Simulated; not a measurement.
# Cu2FeSnS4, a composed functional: a self-consistent calculation at fixed positions

Program: an electronic-structure code (development build), plane waves with its own PAW datasets. The cell is disordered. It was generated, and needn't be a real material.

## Input

Lengths are in Å, energies in eV and positions fractional. Keys for the starting density, mixing and convergence are left out.

```yaml
crystal:
  lattice:
    - [4.847285, -0.577752, -0.783472]
    - [1.198697, 5.100045, -0.047654]
    - [0.221514, -0.453488, 6.688772]
  atoms:
    - { symbol: Cu, position: [0.651031, 0.974336, 0.633319] }
    - { symbol: Cu, position: [0.149611, 0.826938, 0.468471] }
    - { symbol: Fe, position: [0.48928, 0.786483, 0.133763] }
    - { symbol: Sn, position: [0.951769, 0.030713, 0.022159] }
    - { symbol: S, position: [0.942724, 0.477944, 0.778997] }
    - { symbol: S, position: [0.42868, 0.289545, 0.05899] }
    - { symbol: S, position: [0.980719, 0.518127, 0.167039] }
    - { symbol: S, position: [0.654747, 0.413994, 0.429949] }
kpoints:
  mp_grid: { grid: [4, 4, 3], shift: [0.5, 0.5, 0.0] }
magnetization:
  spin_polarized: false
scf:
  occupations: { method: fermi_dirac, width: 0.0162 }
  lower_state_search: "off"
hamiltonian:
  pseudopotentials: { kind: paw }
  xc: { exchange: rpbe, correlation: lyp }
basis:
  ecutwfc: 420
```

## Result

- Free energy: -27396.6304 eV per cell, -3424.5788 eV per atom (its zero depends on the PAW datasets)
- Energy extrapolated to zero smearing: -27396.6248 eV per cell
- Valence electrons: 92
- k-points at the start of the run: 24
- Spin: not polarised

Electrons near each atom are the smooth valence density's integral over a sphere (radii in Å: Cu 1.40, Fe 1.40, Sn 1.40, S 1.32). The spheres may overlap, only waves up to 11 Å⁻¹ are summed, and the values aren't ionic charges.

| Atom | Electrons |
|---|---|
| Cu 1 | 18.03 |
| Cu 2 | 18.03 |
| Fe 3 | 15.13 |
| Sn 4 | 12.12 |
| S 5 | 5.06 |
| S 6 | 5.19 |
| S 7 | 5.23 |
| S 8 | 5.03 |

Long-wave Fourier components of the smooth valence density, as the integral over the cell of the density times exp(-iG·r), in electrons:

| h k l | d, Å | Re | Im |
|---|---|---|---|
| 0 0 1 | 6.651 | -3.97 | -6.27 |
| 0 1 0 | 5.198 | 25.1 | 22.6 |
| 1 0 0 | 4.883 | -1.25 | 6.18 |
| 0 1 -1 | 4.209 | -15.8 | -19.0 |
| 1 0 -1 | 4.163 | 11.9 | 0.57 |
| 0 1 1 | 3.991 | 1.99 | -2.74 |
| 1 1 0 | 3.761 | 7.82 | 2.38 |
| 1 0 1 | 3.742 | -13.7 | 4.34 |
| 1 1 -1 | 3.466 | 9.20 | -0.94 |
| 1 -1 0 | 3.386 | -13.0 | 8.93 |
| 0 0 2 | 3.325 | 19.3 | -24.8 |
| 1 1 1 | 3.111 | -19.0 | -23.8 |
| 1 -1 -1 | 3.069 | 20.9 | 18.3 |
| 1 -1 1 | 2.968 | 9.69 | 12.1 |

This state isn't known to be the ground state. Spin polarisation was switched off, and a magnetic state may lie much lower.
